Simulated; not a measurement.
# Rb2MnO6, r2SCAN: a self-consistent calculation at fixed positions

Program: an electronic-structure code (development build), plane waves with its own PAW datasets. The cell is a known structure type with other elements put in, then strained and with its atoms displaced. It was generated, and needn't be a real material.

## Input

Lengths are in Å, energies in eV and positions fractional. Keys for the starting density, mixing and convergence are left out.

```yaml
crystal:
  lattice:
    - [0.011278, 4.080021, 4.188052]
    - [4.170215, -0.056869, 4.2562]
    - [4.098816, 4.076769, 0.014529]
  atoms:
    - { symbol: Rb, position: [0.248617, 0.241421, 0.253552] }
    - { symbol: Rb, position: [0.752306, 0.753818, 0.748299] }
    - { symbol: Mn, position: [0.995162, 0.004355, 0.004766] }
    - { symbol: O, position: [0.801121, 0.209873, 0.195436] }
    - { symbol: O, position: [0.205035, 0.798045, 0.199014] }
    - { symbol: O, position: [0.210208, 0.79701, 0.790465] }
    - { symbol: O, position: [0.79984, 0.203478, 0.796692] }
    - { symbol: O, position: [0.195576, 0.206185, 0.801883] }
    - { symbol: O, position: [0.7889, 0.798263, 0.207047] }
kpoints:
  mp_grid: { grid: [4, 4, 4], shift: [0.5, 0.5, 0.0] }
magnetization:
  spin_polarized: false
scf:
  occupations: { method: fermi_dirac }
  lower_state_search: "off"
hamiltonian:
  pseudopotentials: { kind: paw }
  xc: r2scan
basis:
  ecutwfc: 500
```

## Result

- Free energy: -13860.4894 eV per cell, -1540.0544 eV per atom (its zero depends on the PAW datasets)
- Energy extrapolated to zero smearing: -13860.2911 eV per cell
- Valence electrons: 69
- k-points at the start of the run: 32
- Spin: not polarised

Electrons near each atom are the smooth valence density's integral over a sphere (radii in Å: Rb 1.40, Mn 1.40, O 0.95). The spheres may overlap, only waves up to 11 Å⁻¹ are summed, and the values aren't ionic charges.

| Atom | Electrons |
|---|---|
| Rb 1 | 7.48 |
| Rb 2 | 7.48 |
| Mn 3 | 19.28 |
| O 4 | 5.63 |
| O 5 | 5.60 |
| O 6 | 5.53 |
| O 7 | 5.61 |
| O 8 | 5.58 |
| O 9 | 5.54 |

Long-wave Fourier components of the smooth valence density, as its integral over the cell times exp(-iG·r), in electrons:

| h k l | d, Å | Re | Im |
|---|---|---|---|
| 0 1 0 | 4.867 | 22.0 | -0.42 |
| 1 1 1 | 4.778 | 21.2 | -0.35 |
| 1 0 0 | 4.763 | 21.7 | 0.37 |
| 0 0 1 | 4.756 | 21.6 | -0.27 |
| 1 1 0 | 4.214 | 12.3 | -1.21 |
| 0 1 1 | 4.128 | 12.3 | -1.31 |
| 1 0 1 | 4.106 | 12.5 | 0.42 |
| 1 2 1 | 2.978 | 12.3 | -0.15 |
| 0 1 -1 | 2.960 | 12.5 | -0.35 |
| 1 -1 0 | 2.932 | 12.2 | 1.18 |
| 2 1 1 | 2.922 | 12.3 | -0.61 |
| 1 0 -1 | 2.920 | 12.2 | 0.41 |
| 1 1 2 | 2.890 | 12.2 | -1.04 |
| 1 2 0 | 2.557 | 6.81 | -0.58 |

This state isn't known to be the ground state.
